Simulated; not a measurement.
# BiCs2F6Tl, a composed functional: a self-consistent calculation at fixed positions

Program: an electronic-structure code (development build), plane waves with its own PAW datasets. The cell is a crystal's, with a point defect. It was generated, and needn't be a real material.

## Input

Lengths are in Å, energies in eV and positions fractional. Keys for the starting density, mixing and convergence are left out.

```yaml
crystal:
  lattice:
    - [-0.002804, 4.908126, 4.921127]
    - [4.910527, -0.001406, 4.919729]
    - [4.920995, 4.917195, -0.011873]
  atoms:
    - { symbol: Bi, position: [0.494475, 0.525186, 0.484263] }
    - { symbol: Cs, position: [0.243663, 0.265965, 0.259652] }
    - { symbol: Cs, position: [0.720789, 0.764563, 0.774429] }
    - { symbol: F, position: [0.732383, 0.232446, 0.247938] }
    - { symbol: F, position: [0.232952, 0.725846, 0.246176] }
    - { symbol: F, position: [0.237414, 0.776973, 0.776453] }
    - { symbol: F, position: [0.787824, 0.257234, 0.755126] }
    - { symbol: F, position: [0.208127, 0.236141, 0.807992] }
    - { symbol: F, position: [0.758696, 0.798957, 0.22955] }
    - { symbol: Tl, position: [0.023667, 0.995761, 0.009368] }
kpoints:
  mp_grid: { grid: [3, 3, 3], shift: [0.0, 0.0, 0.5] }
magnetization:
  spin_polarized: false
scf:
  occupations: { method: fermi_dirac }
  lower_state_search: "off"
hamiltonian:
  pseudopotentials: { kind: paw }
  xc: { exchange: { pbe: 0.41, slater: 0.59 }, correlation: pbesol }
basis:
  ecutwfc: 420
```

## Result

- Free energy: -39269.9280 eV per cell, -3926.9928 eV per atom (its zero depends on the PAW datasets)
- Energy extrapolated to zero smearing: -39269.9099 eV per cell
- Valence electrons: 88
- k-points at the start of the run: 14
- Spin: not polarised

Electrons near each atom are the smooth valence density's integral over a sphere (radii in Å: Bi 1.40, Cs 1.40, F 0.96, Tl 1.40). The spheres may overlap, only waves up to 11 Å⁻¹ are summed, and the values aren't ionic charges.

| Atom | Electrons |
|---|---|
| Bi 1 | 12.42 |
| Cs 2 | 6.65 |
| Cs 3 | 6.65 |
| F 4 | 6.59 |
| F 5 | 6.62 |
| F 6 | 6.61 |
| F 7 | 6.58 |
| F 8 | 6.63 |
| F 9 | 6.59 |
| Tl 10 | 11.32 |

Long-wave Fourier components of the smooth valence density, as its integral over the cell times exp(-iG·r), in electrons:

| h k l | d, Å | Re | Im |
|---|---|---|---|
| 0 0 1 | 5.692 | 4.00 | -2.29 |
| 1 0 0 | 5.678 | 1.73 | -1.93 |
| 0 1 0 | 5.676 | 1.79 | 1.66 |
| 1 1 1 | 5.674 | 7.42 | -1.83 |
| 1 1 0 | 4.926 | 22.7 | -1.98 |
| 0 1 1 | 4.917 | 22.8 | 0.34 |
| 1 0 1 | 4.913 | 22.5 | 0.36 |
| 1 0 -1 | 3.485 | 13.8 | -4.72 |
| 0 1 -1 | 3.483 | 13.6 | -1.68 |
| 1 1 2 | 3.478 | 13.2 | -4.35 |
| 1 2 1 | 3.475 | 13.2 | -0.82 |
| 2 1 1 | 3.475 | 13.6 | -0.25 |
| 1 -1 0 | 3.473 | 12.3 | 4.39 |
| 1 1 -1 | 2.974 | -10.9 | 0.40 |

This state isn't known to be the ground state.
